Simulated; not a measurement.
# Se7P2Sb2, r2SCAN: a self-consistent calculation at fixed positions

Program: an electronic-structure code (development build), plane waves with its own PAW datasets. The cell is a known structure type with other elements put in, then strained and with its atoms displaced. It was generated, and needn't be a real material.

## Input

Lengths are in Å, energies in eV and positions fractional. Keys for the starting density, mixing and convergence are left out.

```yaml
crystal:
  lattice:
    - [0.081518, 6.317827, -0.168341]
    - [5.572979, -3.082761, 0.194116]
    - [1.845197, 0.255316, -8.528818]
  atoms:
    - { symbol: Se, position: [0.815379, 0.077922, 0.739302] }
    - { symbol: Se, position: [0.759327, 0.988424, 0.246854] }
    - { symbol: Se, position: [0.639956, 0.526946, 0.642242] }
    - { symbol: Se, position: [0.092111, 0.488123, 0.354741] }
    - { symbol: P, position: [0.945054, 0.837135, 0.692715] }
    - { symbol: P, position: [0.117843, 0.206719, 0.295449] }
    - { symbol: Sb, position: [0.203441, 0.431941, 0.80513] }
    - { symbol: Sb, position: [0.778839, 0.577105, 0.18754] }
    - { symbol: Se, position: [0.128293, 0.76234, 0.873262] }
    - { symbol: Se, position: [0.365469, 0.247317, 0.117481] }
    - { symbol: Se, position: [0.185205, 0.022872, 0.479] }
kpoints:
  mp_grid: { grid: [3, 3, 2], shift: [0.5, 0.0, 0.5] }
magnetization:
  spin_polarized: false
scf:
  occupations: { method: fermi_dirac }
  lower_state_search: "off"
hamiltonian:
  pseudopotentials: { kind: paw }
  xc: r2scan
basis:
  ecutwfc: 500
```

## Result

- Free energy: -52860.1850 eV per cell, -4805.4714 eV per atom (its zero depends on the PAW datasets)
- Energy extrapolated to zero smearing: -52860.1346 eV per cell
- Valence electrons: 152
- k-points at the start of the run: 9
- Spin: not polarised

Electrons near each atom are the smooth valence density's integral over a sphere (radii in Å: Se 1.40, P 1.39, Sb 1.40). The spheres may overlap, only waves up to 11 Å⁻¹ are summed, and the values aren't ionic charges.

| Atom | Electrons |
|---|---|
| Se 1 | 15.21 |
| Se 2 | 15.14 |
| Se 3 | 15.14 |
| Se 4 | 15.34 |
| P 5 | 5.51 |
| P 6 | 6.06 |
| Sb 7 | 13.06 |
| Sb 8 | 12.95 |
| Se 9 | 15.22 |
| Se 10 | 15.31 |
| Se 11 | 15.54 |

Long-wave Fourier components of the smooth valence density, as its integral over the cell times exp(-iG·r), in electrons:

| h k l | d, Å | Re | Im |
|---|---|---|---|
| 0 0 1 | 8.554 | -5.56 | -1.47 |
| 1 0 0 | 5.511 | 26.9 | -4.23 |
| 0 1 0 | 5.510 | -5.63 | -6.09 |
| 1 -1 0 | 5.440 | 19.6 | -4.31 |
| 0 1 1 | 5.098 | -15.2 | -0.93 |
| 1 0 1 | 4.967 | -3.22 | -1.10 |
| 1 -1 -1 | 4.693 | -0.52 | -0.28 |
| 1 -1 1 | 4.494 | -9.88 | -4.94 |
| 1 0 -1 | 4.358 | -10.2 | -6.22 |
| 0 0 2 | 4.277 | -39.2 | 0.03 |
| 0 1 -1 | 4.274 | 5.24 | 3.40 |
| 0 1 2 | 3.744 | -6.39 | 3.71 |
| 1 0 2 | 3.640 | 25.4 | 0.69 |
| 1 -1 -2 | 3.443 | 24.1 | -0.55 |

This state isn't known to be the ground state.
